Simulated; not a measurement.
# ErBi, r2SCAN: a self-consistent calculation at fixed positions

Program: an electronic-structure code (development build), plane waves with its own PAW datasets. The cell is a known structure type with other elements put in, at an estimated volume. It was generated, and needn't be a real material.

## Input

Lengths are in Å, energies in eV and positions fractional. Keys for the starting density, mixing and convergence are left out.

```yaml
crystal:
  lattice:
    - [0.0, 3.075845, 3.075845]
    - [3.075845, 0.0, 3.075845]
    - [3.075845, 3.075845, 0.0]
  atoms:
    - { symbol: Er, position: [0.0, 0.0, 0.0] }
    - { symbol: Bi, position: [0.5, 0.5, 0.5] }
kpoints:
  mp_grid: { grid: [5, 5, 5], shift: [0.0, 0.0, 0.0] }
magnetization:
  spin_polarized: false
scf:
  occupations: { method: fermi_dirac }
  lower_state_search: standard
hamiltonian:
  pseudopotentials: { kind: paw }
  xc: r2scan
basis:
  ecutwfc: 500
```

## Result

- Free energy: -24509.5460 eV per cell, -12254.7730 eV per atom (its zero depends on the PAW datasets)
- Energy extrapolated to zero smearing: -24509.3584 eV per cell
- Valence electrons: 37
- k-points at the start of the run: 63 (the crystal's symmetry wasn't imposed)
- Spin: not polarised

Electrons near each atom are the smooth valence density's integral over a sphere (radii in Å: Er 1.40, Bi 1.40). The spheres may overlap, only waves up to 11 Å⁻¹ are summed, and the values aren't ionic charges.

| Atom | Electrons |
|---|---|
| Er 1 | 19.97 |
| Bi 2 | 13.13 |

Long-wave Fourier components of the smooth valence density, as its integral over the cell times exp(-iG·r), in electrons:

| h k l | d, Å | Re | Im |
|---|---|---|---|
| 0 0 1 | 3.552 | 6.60 | 0.00 |
| 0 1 0 | 3.552 | 6.59 | 0.00 |
| 1 0 0 | 3.552 | 6.60 | 0.00 |
| 1 1 1 | 3.552 | 6.60 | 0.00 |
| 0 1 1 | 3.076 | 22.9 | 0.00 |
| 1 0 1 | 3.076 | 22.9 | 0.00 |
| 1 1 0 | 3.076 | 22.9 | 0.00 |
| 0 1 -1 | 2.175 | 16.2 | 0.00 |
| 1 0 -1 | 2.175 | 16.2 | 0.00 |
| 1 1 2 | 2.175 | 16.2 | 0.00 |
| 1 2 1 | 2.175 | 16.2 | 0.00 |
| 1 -1 0 | 2.175 | 16.2 | 0.00 |
| 2 1 1 | 2.175 | 16.2 | 0.00 |
| 0 1 2 | 1.855 | 5.72 | 0.00 |

This state isn't known to be the ground state.
